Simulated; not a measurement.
# SnSmPd2, PBE with spin-orbit coupling: a self-consistent calculation at fixed positions

Program: an electronic-structure code (development build), plane waves with its own PAW datasets. The cell is a known structure type with other elements put in, at an estimated volume. It was generated, and needn't be a real material.

## Input

Lengths are in Å, energies in eV and positions fractional. Keys for the starting density, mixing and convergence are left out.

```yaml
crystal:
  lattice:
    - [0.0, 3.4110033, 3.4110033]
    - [3.4110033, 0.0, 3.4110033]
    - [3.4110033, 3.4110033, 0.0]
  atoms:
    - { symbol: Sn, position: [0.0, 0.0, 0.0] }
    - { symbol: Sm, position: [0.5, 0.5, 0.5], spin: 5, spin_axis: [-0.32938, 0.79971, -0.50196] }
    - { symbol: Pd, position: [0.25, 0.25, 0.25], spin: 1, spin_axis: [-0.32938, 0.79971, -0.50196] }
    - { symbol: Pd, position: [0.75, 0.75, 0.75], spin: 1, spin_axis: [-0.32938, 0.79971, -0.50196] }
kpoints:
  mp_grid: { grid: [5, 5, 5], shift: [0.0, 0.0, 0.0] }
magnetization:
  noncollinear: true
  spin_orbit: true
scf:
  occupations: { method: cold, width: 0.0465 }
hamiltonian:
  pseudopotentials: { kind: paw_fr }
  xc: pbe
basis:
  ecutwfc: 420
```

## Result

- Free energy: -28231.9091 eV per cell, -7057.9773 eV per atom (its zero depends on the PAW datasets)
- Energy extrapolated to zero smearing: -28231.9087 eV per cell
- Valence electrons: 66
- k-points at the start of the run: 63
- Spin: spinor wavefunctions
- Total spin moment of the cell: about (-2.9, 3.8, 2.9) μB

Electrons near each atom are the smooth valence density's integral over a sphere (radii in Å: Sn 1.40, Sm 1.40, Pd 1.40). The spheres may overlap, only waves up to 11 Å⁻¹ are summed, and the values aren't ionic charges. The spin moments are the program's own, under a smooth weight round each atom that overlaps its neighbours', so an atom can show some of a neighbour's spin and they needn't add up to the total.

| Atom | Electrons | Spin moment (x, y, z), μB |
|---|---|---|
| Sn 1 | 12.28 | 0.00, 0.00, 0.00 |
| Sm 2 | 13.85 | -2.62, 3.46, 2.66 |
| Pd 3 | 17.28 | 0.00, 0.00, 0.00 |
| Pd 4 | 17.28 | 0.00, 0.00, 0.00 |

Long-wave Fourier components of the smooth valence density, as the integral over the cell of the density times exp(-iG·r), in electrons:

| h k l | d, Å | Re | Im |
|---|---|---|---|
| 0 1 0 | 3.939 | -0.92 | 0.00 |
| 1 0 0 | 3.939 | -0.92 | 0.00 |
| 0 0 1 | 3.939 | -0.92 | 0.00 |
| 1 1 1 | 3.939 | -0.92 | 0.00 |
| 1 1 0 | 3.411 | -6.80 | 0.00 |
| 0 1 1 | 3.411 | -6.80 | 0.00 |
| 1 0 1 | 3.411 | -6.80 | 0.00 |
| 1 -1 0 | 2.412 | 32.2 | 0.00 |
| 1 2 1 | 2.412 | 32.2 | 0.00 |
| 2 1 1 | 2.412 | 32.2 | 0.00 |
| 0 1 -1 | 2.412 | 32.2 | 0.00 |
| 1 0 -1 | 2.412 | 32.2 | 0.00 |
| 1 1 2 | 2.412 | 32.2 | 0.00 |
| 0 2 0 | 1.969 | -4.26 | 0.00 |

This state isn't known to be the ground state. An open f shell has many self-consistent states, and a run often ends in a higher one.
